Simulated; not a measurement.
# HoSn6Be6, PBE: a self-consistent calculation at fixed positions

Program: an electronic-structure code (development build), plane waves with its own PAW datasets. The cell is a known structure type with other elements put in, then strained and with its atoms displaced. It was generated, and needn't be a real material.

## Input

Lengths are in Å, energies in eV and positions fractional. Keys for the starting density, mixing and convergence are left out.

```yaml
crystal:
  lattice:
    - [2.698554, 4.697402, 0.006905]
    - [-2.712567, 4.705493, 0.008901]
    - [-0.003203, 0.014643, 8.710058]
  atoms:
    - { symbol: Ho, position: [0.016805, 0.998826, 0.979418] }
    - { symbol: Sn, position: [0.340073, 0.381668, 0.513243] }
    - { symbol: Sn, position: [0.658007, 0.668903, 0.48243] }
    - { symbol: Sn, position: [0.3007, 0.341879, 0.977791] }
    - { symbol: Sn, position: [0.620562, 0.655978, 0.99111] }
    - { symbol: Sn, position: [0.969337, 0.038453, 0.345045] }
    - { symbol: Sn, position: [0.995912, 0.000329, 0.662362] }
    - { symbol: Be, position: [0.517176, 0.525268, 0.250146] }
    - { symbol: Be, position: [0.465746, 0.996622, 0.234826] }
    - { symbol: Be, position: [0.051715, 0.498174, 0.293311] }
    - { symbol: Be, position: [0.972784, 0.531298, 0.754155] }
    - { symbol: Be, position: [0.463945, 0.00078, 0.705794] }
    - { symbol: Be, position: [0.50895, 0.519728, 0.699352] }
kpoints:
  mp_grid: { grid: [4, 4, 2], shift: [0.0, 0.0, 0.5] }
magnetization:
  spin_polarized: false
scf:
  occupations: { method: fermi_dirac }
  lower_state_search: "off"
hamiltonian:
  pseudopotentials: { kind: paw }
  xc: pbe
basis:
  ecutwfc: 420
```

## Result

- Free energy: -48011.9997 eV per cell, -3693.2307 eV per atom (its zero depends on the PAW datasets)
- Energy extrapolated to zero smearing: -48011.6298 eV per cell
- Valence electrons: 117
- k-points at the start of the run: 16
- Spin: not polarised

Electrons near each atom are the smooth valence density's integral over a sphere (radii in Å: Ho 1.40, Sn 1.40, Be 1.31). The spheres may overlap, only waves up to 11 Å⁻¹ are summed, and the values aren't ionic charges.

| Atom | Electrons |
|---|---|
| Ho 1 | 19.16 |
| Sn 2 | 12.59 |
| Sn 3 | 12.54 |
| Sn 4 | 12.40 |
| Sn 5 | 12.44 |
| Sn 6 | 12.36 |
| Sn 7 | 12.46 |
| Be 8 | 1.79 |
| Be 9 | 1.62 |
| Be 10 | 1.79 |
| Be 11 | 1.73 |
| Be 12 | 1.80 |
| Be 13 | 2.09 |

Long-wave Fourier components of the smooth valence density, as its integral over the cell times exp(-iG·r), in electrons:

| h k l | d, Å | Re | Im |
|---|---|---|---|
| 0 0 1 | 8.710 | 4.18 | 4.97 |
| 1 1 0 | 4.701 | 20.9 | -3.86 |
| 0 1 0 | 4.696 | 10.8 | 0.14 |
| 1 0 0 | 4.684 | 13.0 | -2.96 |
| 0 0 2 | 4.355 | 42.5 | 8.48 |
| 1 1 1 | 4.143 | 0.92 | -2.97 |
| 0 1 1 | 4.138 | 6.93 | 0.96 |
| 1 1 -1 | 4.131 | 6.20 | -6.32 |
| 0 1 -1 | 4.130 | 6.71 | -1.95 |
| 1 0 1 | 4.127 | 9.54 | -3.41 |
| 1 0 -1 | 4.123 | 1.96 | -7.28 |
| 1 1 2 | 3.200 | -1.50 | -0.67 |
| 0 1 2 | 3.197 | -11.3 | 3.87 |
| 1 0 2 | 3.191 | -12.3 | -0.64 |

This state isn't known to be the ground state.
